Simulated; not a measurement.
# Mn2TaPb3, r2SCAN with spin-orbit coupling: a self-consistent calculation at fixed positions

Program: an electronic-structure code (development build), plane waves with its own PAW datasets. The cell is a known structure type with other elements put in, at an estimated volume. It was generated, and needn't be a real material.

## Input

Lengths are in Å, energies in eV and positions fractional. Keys for the starting density, mixing and convergence are left out.

```yaml
crystal:
  lattice:
    - [3.403551, 5.895121, 0.0]
    - [-3.403551, 5.895121, 0.0]
    - [0.0, 0.0, 4.577299]
  atoms:
    - { symbol: Mn, position: [0.3333, 0.3334, 0.5] }
    - { symbol: Mn, position: [0.6666, 0.6667, 0.5] }
    - { symbol: Ta, position: [0.0, 0.0, 0.0] }
    - { symbol: Pb, position: [0.5, 0.5, 0.0] }
    - { symbol: Pb, position: [0.5, 0.0, 0.0] }
    - { symbol: Pb, position: [0.0, 0.5, 0.0] }
kpoints:
  mp_grid: { grid: [3, 3, 4], shift: [0.0, 0.0, 0.0] }
magnetization:
  noncollinear: true
  spin_orbit: true
scf:
  occupations: { method: fermi_dirac, width: 0.1315 }
hamiltonian:
  pseudopotentials: { kind: paw_fr }
  xc: r2scan
basis:
  ecutwfc: 500
```

## Result

- Free energy: -53375.3873 eV per cell, -8895.8979 eV per atom (its zero depends on the PAW datasets)
- Energy extrapolated to zero smearing: -53374.8859 eV per cell
- Valence electrons: 85
- k-points at the start of the run: 12
- Spin: spinor wavefunctions, with every site's spin moment under 0.01 μB

Electrons near each atom are the smooth valence density's integral over a sphere (radii in Å: Mn 1.40, Ta 1.40, Pb 1.40). The spheres may overlap, only waves up to 11 Å⁻¹ are summed, and the values aren't ionic charges.

| Atom | Electrons |
|---|---|
| Mn 1 | 13.91 |
| Mn 2 | 13.91 |
| Ta 3 | 10.60 |
| Pb 4 | 12.05 |
| Pb 5 | 12.05 |
| Pb 6 | 12.05 |

Long-wave Fourier components of the smooth valence density, as its integral over the cell times exp(-iG·r), in electrons:

| h k l | d, Å | Re | Im |
|---|---|---|---|
| 0 1 0 | 5.895 | -14.5 | 0.00 |
| 1 0 0 | 5.895 | -14.5 | 0.00 |
| 1 1 0 | 5.895 | -14.5 | 0.00 |
| 0 0 1 | 4.577 | 15.2 | 0.00 |
| 0 1 1 | 3.615 | 10.3 | 0.00 |
| 0 1 -1 | 3.615 | 10.3 | 0.00 |
| 1 0 1 | 3.615 | 10.3 | 0.00 |
| 1 0 -1 | 3.615 | 10.3 | 0.00 |
| 1 1 1 | 3.615 | 10.3 | 0.00 |
| 1 1 -1 | 3.615 | 10.3 | 0.00 |
| 1 -1 0 | 3.404 | 21.1 | 0.01 |
| 1 2 0 | 3.404 | 21.1 | -0.01 |
| 2 1 0 | 3.404 | 21.1 | 0.01 |
| 0 2 0 | 2.948 | 18.1 | 0.01 |

A later search on this cell and these settings reached a lower state, so the state above isn't the ground state.
